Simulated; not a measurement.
# Sm3Pd3Te3, r2SCAN: a self-consistent calculation at fixed positions

Program: an electronic-structure code (development build), plane waves with its own PAW datasets. The cell is a known structure type with other elements put in, then strained and with its atoms displaced. It was generated, and needn't be a real material.

## Input

Lengths are in Å, energies in eV and positions fractional. Keys for the starting density, mixing and convergence are left out.

```yaml
crystal:
  lattice:
    - [8.00836, -0.016417, 0.006997]
    - [-4.018398, 6.908846, 0.001182]
    - [0.003452, 0.002667, 3.92985]
  atoms:
    - { symbol: Sm, position: [0.588568, 0.003688, 0.502001] }
    - { symbol: Sm, position: [0.421783, 0.419423, 0.502832] }
    - { symbol: Sm, position: [0.005421, 0.584666, 0.50205] }
    - { symbol: Pd, position: [0.003537, 0.008222, 0.497801] }
    - { symbol: Te, position: [0.246728, 0.006071, 0.004391] }
    - { symbol: Te, position: [0.760571, 0.764106, 0.991098] }
    - { symbol: Te, position: [0.004146, 0.250002, 0.01554] }
    - { symbol: Pd, position: [0.325663, 0.669899, 0.005368] }
    - { symbol: Pd, position: [0.6658, 0.334235, 0.996512] }
kpoints:
  mp_grid: { grid: [3, 3, 5], shift: [0.0, 0.0, 0.0] }
magnetization:
  spin_polarized: false
scf:
  occupations: { method: fermi_dirac }
hamiltonian:
  pseudopotentials: { kind: paw }
  xc: r2scan
basis:
  ecutwfc: 500
```

## Result

- Free energy: -66709.6252 eV per cell, -7412.1806 eV per atom (its zero depends on the PAW datasets)
- Energy extrapolated to zero smearing: -66709.4042 eV per cell
- Valence electrons: 150
- k-points at the start of the run: 23
- Spin: not polarised

Electrons near each atom are the smooth valence density's integral over a sphere (radii in Å: Sm 1.40, Pd 1.40, Te 1.40). The spheres may overlap, only waves up to 11 Å⁻¹ are summed, and the values aren't ionic charges.

| Atom | Electrons |
|---|---|
| Sm 1 | 13.67 |
| Sm 2 | 13.67 |
| Sm 3 | 13.69 |
| Pd 4 | 17.47 |
| Te 5 | 14.19 |
| Te 6 | 14.19 |
| Te 7 | 14.20 |
| Pd 8 | 17.29 |
| Pd 9 | 17.29 |

Long-wave Fourier components of the smooth valence density, as its integral over the cell times exp(-iG·r), in electrons:

| h k l | d, Å | Re | Im |
|---|---|---|---|
| 1 -1 0 | 6.939 | 4.34 | 0.35 |
| 1 0 0 | 6.914 | 5.91 | -0.88 |
| 0 1 0 | 6.901 | 5.42 | -1.25 |
| 2 -1 0 | 4.004 | 17.2 | 4.72 |
| 1 -2 0 | 3.996 | 19.5 | -0.08 |
| 1 1 0 | 3.982 | 17.7 | -1.10 |
| 0 0 1 | 3.930 | 15.8 | -0.68 |
| 2 -2 0 | 3.470 | 10.8 | -1.04 |
| 2 0 0 | 3.457 | 8.15 | -2.23 |
| 0 2 0 | 3.450 | 8.93 | -0.65 |
| 1 -1 1 | 3.421 | -6.50 | -0.44 |
| 1 0 1 | 3.420 | -8.34 | -1.80 |
| 1 -1 -1 | 3.418 | -9.17 | -1.31 |
| 0 1 1 | 3.417 | -8.00 | -0.05 |

This state isn't known to be the ground state.
